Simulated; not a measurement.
# Rh2B4, PBE: a self-consistent calculation at fixed positions

Program: an electronic-structure code (development build), plane waves with its own PAW datasets. The cell is a known structure type with other elements put in, then strained and with its atoms displaced. It was generated, and needn't be a real material.

## Input

Lengths are in Å, energies in eV and positions fractional. Keys for the starting density, mixing and convergence are left out.

```yaml
crystal:
  lattice:
    - [4.456296, -0.010434, 0.075938]
    - [-0.006397, 2.830022, 0.021763]
    - [0.066081, 0.030886, 3.923919]
  atoms:
    - { symbol: Rh, position: [0.026176, 0.012189, 0.197309] }
    - { symbol: Rh, position: [0.521041, 0.488722, 0.874677] }
    - { symbol: B, position: [0.793643, 0.967538, 0.598949] }
    - { symbol: B, position: [0.183083, 0.004494, 0.602531] }
    - { symbol: B, position: [0.319233, 0.558704, 0.347221] }
    - { symbol: B, position: [0.665782, 0.559036, 0.35293] }
kpoints:
  mp_grid: { grid: [4, 6, 5], shift: [0.0, 0.0, 0.5] }
magnetization:
  spin_polarized: false
scf:
  occupations: { method: cold, width: 0.117 }
  lower_state_search: "off"
hamiltonian:
  pseudopotentials: { kind: paw }
  xc: pbe
basis:
  ecutwfc: 420
```

## Result

- Free energy: -13426.3892 eV per cell, -2237.7315 eV per atom (its zero depends on the PAW datasets)
- Energy extrapolated to zero smearing: -13426.3890 eV per cell
- Valence electrons: 46
- k-points at the start of the run: 62
- Spin: not polarised

Electrons near each atom are the smooth valence density's integral over a sphere (radii in Å: Rh 1.40, B 1.15). The spheres may overlap, only waves up to 11 Å⁻¹ are summed, and the values aren't ionic charges.

| Atom | Electrons |
|---|---|
| Rh 1 | 17.55 |
| Rh 2 | 17.07 |
| B 3 | 3.83 |
| B 4 | 3.84 |
| B 5 | 3.99 |
| B 6 | 3.87 |

Long-wave Fourier components of the smooth valence density, as its integral over the cell times exp(-iG·r), in electrons:

| h k l | d, Å | Re | Im |
|---|---|---|---|
| 1 0 0 | 4.454 | -0.60 | -0.41 |
| 0 0 1 | 3.922 | 7.78 | -3.90 |
| 1 0 1 | 2.994 | -6.89 | -15.4 |
| 1 0 -1 | 2.895 | -1.26 | 15.7 |
| 0 1 0 | 2.830 | 0.09 | -0.23 |
| 1 -1 0 | 2.394 | 18.5 | -2.08 |
| 1 1 0 | 2.383 | 17.9 | -2.74 |
| 0 1 1 | 2.312 | -3.34 | -12.4 |
| 0 1 -1 | 2.278 | -3.80 | 9.95 |
| 2 0 0 | 2.227 | 12.9 | -4.84 |
| 1 1 1 | 2.066 | 5.05 | -2.55 |
| 1 -1 1 | 2.048 | 6.69 | -3.20 |
| 1 -1 -1 | 2.039 | 5.45 | 0.53 |
| 1 1 -1 | 2.009 | 7.59 | 1.03 |

This state isn't known to be the ground state.
